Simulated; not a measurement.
# Ni2Ti2O6, PBE +U: a self-consistent calculation at fixed positions

Program: an electronic-structure code (development build), plane waves with its own PAW datasets. The cell matches entry 9007389 of the Crystallography Open Database, at 1.021 times its volume per atom.

## Input

Lengths are in Å, energies in eV and positions fractional. Keys for the starting density, mixing and convergence are left out.

```yaml
crystal:
  lattice:
    - [2.53320271, 1.46254311, 4.62881241]
    - [-2.53320271, 1.46254311, 4.62881241]
    - [0.0, -2.92508621, 4.62881241]
  atoms:
    - { symbol: Ni, position: [0.3506, 0.3506, 0.3506] }
    - { symbol: Ni, position: [0.6494, 0.6494, 0.6494] }
    - { symbol: Ti, position: [0.1445, 0.1445, 0.1445] }
    - { symbol: Ti, position: [0.8555, 0.8555, 0.8555] }
    - { symbol: O, position: [0.5606, 0.9482, 0.2277] }
    - { symbol: O, position: [0.2277, 0.5606, 0.9482] }
    - { symbol: O, position: [0.9482, 0.2277, 0.5606] }
    - { symbol: O, position: [0.4394, 0.0518, 0.7723] }
    - { symbol: O, position: [0.7723, 0.4394, 0.0518] }
    - { symbol: O, position: [0.0518, 0.7723, 0.4394] }
kpoints:
  mp_grid: { grid: [4, 4, 4], shift: [0.5, 0.5, 0.5] }
magnetization:
  spin_polarized: true
scf:
  occupations: { method: fermi_dirac, width: 0.0193 }
hamiltonian:
  pseudopotentials: { kind: paw }
  xc: pbe
  hubbard:
    projectors: all-electron-ortho-atomic
    sites:
      - { species: Ni, l: d, u_eff: 5.3 }
      - { species: Ti, l: d, u_eff: 3.66 }
basis:
  ecutwfc: 420
```

## Result

- Free energy: -20081.1485 eV per cell, -2008.1148 eV per atom (its zero depends on the PAW datasets)
- Energy extrapolated to zero smearing: -20081.1485 eV per cell
- Valence electrons: 96
- k-points at the start of the run: 32 (the crystal's symmetry wasn't imposed)
- Spin: collinear
- Total spin moment of the cell: about 0.0 μB

Electrons near each atom are the smooth valence density's integral over a sphere (radii in Å: Ni 1.38, Ti 1.40, O 0.95). The spheres may overlap, only waves up to 11 Å⁻¹ are summed, and the values aren't ionic charges. The spin moments are the program's own, from other spheres that don't overlap.

| Atom | Electrons | Spin moment, μB |
|---|---|---|
| Ni 1 | 17.47 | -1.69 |
| Ni 2 | 17.47 | 1.69 |
| Ti 3 | 11.98 | 0.01 |
| Ti 4 | 11.98 | -0.01 |
| O 5 | 5.77 | 0.00 |
| O 6 | 5.77 | 0.00 |
| O 7 | 5.77 | 0.00 |
| O 8 | 5.77 | 0.00 |
| O 9 | 5.77 | 0.00 |
| O 10 | 5.77 | 0.00 |

Long-wave Fourier components of the smooth valence density, as its integral over the cell times exp(-iG·r), in electrons:

| h k l | d, Å | Re | Im |
|---|---|---|---|
| 1 1 1 | 4.629 | 9.94 | 0.00 |
| 0 1 0 | 4.184 | -5.48 | 0.00 |
| 1 0 0 | 4.184 | -5.48 | 0.00 |
| 0 0 1 | 4.184 | -5.48 | 0.00 |
| 0 1 1 | 3.709 | -15.9 | 0.00 |
| 1 0 1 | 3.709 | -15.9 | 0.00 |
| 1 1 0 | 3.709 | -15.9 | 0.00 |
| 1 2 1 | 2.723 | -30.1 | 0.00 |
| 2 1 1 | 2.723 | -30.1 | 0.00 |
| 1 1 2 | 2.723 | -30.1 | 0.00 |
| 1 -1 0 | 2.533 | 25.5 | 0.00 |
| 0 1 -1 | 2.533 | 25.5 | 0.00 |
| 1 0 -1 | 2.533 | 25.5 | 0.00 |
| 1 2 2 | 2.347 | -2.35 | 0.00 |

This state isn't known to be the ground state.
